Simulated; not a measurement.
# Sb2Cl6, a composed functional: a self-consistent calculation at fixed positions

Program: an electronic-structure code (development build), plane waves with its own PAW datasets. The cell is a known structure type with other elements put in, at an estimated volume. It was generated, and needn't be a real material.

## Input

Lengths are in Å, energies in eV and positions fractional. Keys for the starting density, mixing and convergence are left out.

```yaml
crystal:
  lattice:
    - [2.978279, 4.488477, 0.0]
    - [2.978279, -4.488477, 0.0]
    - [0.0, 0.0, -8.736285]
  atoms:
    - { symbol: Sb, position: [0.2138, 0.7862, 0.75] }
    - { symbol: Sb, position: [0.7862, 0.2138, 0.25] }
    - { symbol: Cl, position: [0.6004, 0.7056, 0.75] }
    - { symbol: Cl, position: [0.7056, 0.6004, 0.25] }
    - { symbol: Cl, position: [0.0338, 0.4458, 0.9315] }
    - { symbol: Cl, position: [0.0338, 0.4458, 0.5685] }
    - { symbol: Cl, position: [0.4458, 0.0338, 0.0685] }
    - { symbol: Cl, position: [0.4458, 0.0338, 0.4315] }
kpoints:
  mp_grid: { grid: [2, 2, 1], shift: [0, 0, 0] }
magnetization:
  spin_polarized: false
scf:
  occupations: { method: fermi_dirac }
hamiltonian:
  pseudopotentials: { kind: paw }
  xc: { exchange: pbesol, correlation: pbesol, exx: { coeff: 0.357 } }
basis:
  ecutwfc: 420
```

## Result

The hybrid ran on the mesh above. Its free energy and density were then corrected to a 4×4×2 mesh, by adding the change that a PBEsol run showed between the two meshes.

- Free energy: -19312.0779 eV per cell, -2414.0097 eV per atom (its zero depends on the PAW datasets)
- Valence electrons: 72
- k-points at the start of the run: 3
- Spin: not polarised

Electrons near each atom are the smooth valence density's integral over a sphere (radii in Å: Sb 1.40, Cl 1.28). The spheres may overlap, only waves up to 11 Å⁻¹ are summed, and the values aren't ionic charges.

| Atom | Electrons |
|---|---|
| Sb 1 | 13.07 |
| Sb 2 | 13.07 |
| Cl 3 | 6.29 |
| Cl 4 | 6.29 |
| Cl 5 | 6.28 |
| Cl 6 | 6.28 |
| Cl 7 | 6.28 |
| Cl 8 | 6.28 |

Long-wave Fourier components of the smooth valence density, as the integral over the cell of the density times exp(-iG·r), in electrons:

| h k l | d, Å | Re | Im |
|---|---|---|---|
| 0 1 0 | 4.963 | -0.35 | 2.48 |
| 1 0 0 | 4.963 | -0.35 | 2.48 |
| 1 -1 0 | 4.489 | -29.4 | 0.00 |
| 0 0 2 | 4.368 | -19.0 | 0.00 |
| 0 1 1 | 4.316 | -22.7 | -5.37 |
| 0 1 -1 | 4.316 | 22.7 | 5.37 |
| 1 0 1 | 4.316 | 22.7 | 5.37 |
| 1 0 -1 | 4.316 | -22.7 | -5.37 |
| 1 -1 1 | 3.992 | -0.84 | 0.00 |
| 1 -1 -1 | 3.992 | 0.84 | 0.00 |
| 0 1 2 | 3.279 | -0.01 | -8.70 |
| 0 1 -2 | 3.279 | -0.01 | -8.70 |
| 1 0 2 | 3.279 | -0.01 | -8.70 |
| 1 0 -2 | 3.279 | -0.01 | -8.70 |

This state isn't known to be the ground state.
